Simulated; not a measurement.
# Sr2As4In2K4, PBE: a self-consistent calculation at fixed positions

Program: an electronic-structure code (development build), plane waves with its own PAW datasets. The cell is a known structure type with other elements put in, then strained and with its atoms displaced. It was generated, and needn't be a real material.

## Input

Lengths are in Å, energies in eV and positions fractional. Keys for the starting density, mixing and convergence are left out.

```yaml
crystal:
  lattice:
    - [0.201939, -0.148446, 6.602419]
    - [6.63602, 0.18138, 0.201582]
    - [3.421809, 7.874726, -3.36771]
  atoms:
    - { symbol: Sr, position: [0.258968, 0.992314, 0.994188] }
    - { symbol: Sr, position: [0.787083, 0.980229, 0.010284] }
    - { symbol: As, position: [0.591241, 0.628797, 0.180505] }
    - { symbol: As, position: [0.413987, 0.361831, 0.793725] }
    - { symbol: As, position: [0.823003, 0.79522, 0.76101] }
    - { symbol: As, position: [0.094664, 0.200041, 0.177846] }
    - { symbol: In, position: [0.688932, 0.470062, 0.9574] }
    - { symbol: In, position: [0.187546, 0.511736, 0.983753] }
    - { symbol: K, position: [0.809956, 0.451429, 0.631783] }
    - { symbol: K, position: [0.157661, 0.608318, 0.340108] }
    - { symbol: K, position: [0.681904, 0.046696, 0.355762] }
    - { symbol: K, position: [0.309237, 0.897908, 0.642601] }
kpoints:
  mp_grid: { grid: [3, 3, 3], shift: [0.5, 0.0, 0.0] }
magnetization:
  spin_polarized: false
scf:
  occupations: { method: fermi_dirac }
  lower_state_search: "off"
hamiltonian:
  pseudopotentials: { kind: paw }
  xc: pbe
basis:
  ecutwfc: 420
```

## Result

- Free energy: -43861.6160 eV per cell, -3655.1347 eV per atom (its zero depends on the PAW datasets)
- Energy extrapolated to zero smearing: -43861.5172 eV per cell
- Valence electrons: 142
- k-points at the start of the run: 14
- Spin: not polarised

Electrons near each atom are the smooth valence density's integral over a sphere (radii in Å: Sr 1.40, As 1.40, In 1.40, K 1.40). The spheres may overlap, only waves up to 11 Å⁻¹ are summed, and the values aren't ionic charges.

| Atom | Electrons |
|---|---|
| Sr 1 | 8.29 |
| Sr 2 | 8.27 |
| As 3 | 14.13 |
| As 4 | 14.36 |
| As 5 | 14.20 |
| As 6 | 14.25 |
| In 7 | 11.80 |
| In 8 | 11.67 |
| K 9 | 7.89 |
| K 10 | 7.87 |
| K 11 | 7.87 |
| K 12 | 7.89 |

Long-wave Fourier components of the smooth valence density, as its integral over the cell times exp(-iG·r), in electrons:

| h k l | d, Å | Re | Im |
|---|---|---|---|
| 0 0 1 | 7.695 | 37.6 | 5.32 |
| 0 1 1 | 6.208 | -15.1 | -11.2 |
| 1 0 -1 | 6.161 | 4.58 | 3.91 |
| 0 1 0 | 5.961 | -16.1 | 4.46 |
| 1 0 0 | 5.957 | -3.36 | 5.37 |
| 1 1 0 | 4.823 | -4.39 | -2.33 |
| 1 -1 -1 | 4.529 | -5.03 | -0.91 |
| 0 1 2 | 4.169 | 3.59 | -8.54 |
| 1 0 -2 | 4.142 | 5.61 | 0.43 |
| 1 1 1 | 4.099 | -18.0 | -8.14 |
| 1 1 -1 | 4.075 | 20.9 | -0.29 |
| 1 -1 -2 | 4.029 | -30.8 | 7.51 |
| 1 0 1 | 3.959 | -6.79 | -8.54 |
| 0 1 -1 | 3.949 | -5.27 | -0.41 |

This state isn't known to be the ground state.
